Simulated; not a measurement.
# BaPdO3, r2SCAN with spin-orbit coupling: a self-consistent calculation at fixed positions

Program: an electronic-structure code (development build), plane waves with its own PAW datasets. The cell is a crystal's, with a point defect. It was generated, and needn't be a real material.

## Input

Lengths are in Å, energies in eV and positions fractional. Keys for the starting density, mixing and convergence are left out.

```yaml
crystal:
  lattice:
    - [-0.03425, 0.020095, 3.943019]
    - [-0.009198, -4.189389, -0.021372]
    - [6.804334, 2.099678, -2.020351]
  atoms:
    - { symbol: Ba, position: [0.347764, 0.363819, 0.715126] }
    - { symbol: Pd, position: [0.997456, 0.007822, 0.993952], spin: 1, spin_axis: [0.91926, 0.28366, -0.27295] }
    - { symbol: O, position: [0.995006, 0.502896, 0.994762] }
    - { symbol: O, position: [0.148301, 0.120902, 0.299716] }
    - { symbol: O, position: [0.841163, 0.85176, 0.69205] }
kpoints:
  mp_grid: { grid: [5, 5, 3], shift: [0.0, 0.0, 0.0] }
magnetization:
  noncollinear: true
  spin_orbit: true
scf:
  occupations: { method: fermi_dirac, width: 0.0333 }
hamiltonian:
  pseudopotentials: { kind: paw_fr }
  xc: r2scan
basis:
  ecutwfc: 500
```

## Result

- Free energy: -14632.2419 eV per cell, -2926.4484 eV per atom (its zero depends on the PAW datasets)
- Energy extrapolated to zero smearing: -14632.2345 eV per cell
- Valence electrons: 46
- k-points at the start of the run: 75
- Spin: spinor wavefunctions
- Total spin moment of the cell: about (1.8, 0.6, -0.5) μB

Electrons near each atom are the smooth valence density's integral over a sphere (radii in Å: Ba 1.40, Pd 1.40, O 0.95). The spheres may overlap, only waves up to 11 Å⁻¹ are summed, and the values aren't ionic charges. The spin moments are the program's own, under a smooth weight round each atom that overlaps its neighbours', so an atom can show some of a neighbour's spin and they needn't add up to the total.

| Atom | Electrons | Spin moment (x, y, z), μB |
|---|---|---|
| Ba 1 | 7.35 | 0.00, 0.00, 0.00 |
| Pd 2 | 17.23 | 0.38, 0.11, -0.11 |
| O 3 | 5.55 | 0.31, 0.09, -0.09 |
| O 4 | 5.31 | 0.95, 0.29, -0.28 |
| O 5 | 5.54 | 0.13, 0.04, -0.04 |

Long-wave Fourier components of the smooth valence density, as its integral over the cell times exp(-iG·r), in electrons:

| h k l | d, Å | Re | Im |
|---|---|---|---|
| 0 0 1 | 6.782 | 16.5 | 8.28 |
| 0 1 -1 | 4.008 | 10.4 | 3.41 |
| 0 1 0 | 3.998 | 11.9 | -3.79 |
| 1 0 -1 | 3.804 | 21.0 | 3.13 |
| 1 0 0 | 3.768 | 21.2 | -3.16 |
| 0 0 2 | 3.391 | 5.90 | -0.97 |
| 0 1 -2 | 3.080 | 1.54 | 0.02 |
| 0 1 1 | 3.066 | 1.98 | -2.79 |
| 1 0 -2 | 2.998 | 10.4 | 0.91 |
| 1 0 1 | 2.946 | 10.4 | -0.77 |
| 1 -1 0 | 2.886 | 18.5 | 0.39 |
| 1 1 -1 | 2.856 | 18.2 | 0.13 |
| 1 -1 -1 | 2.665 | 4.15 | -2.38 |
| 1 1 -2 | 2.647 | 2.29 | -3.93 |

This state isn't known to be the ground state.
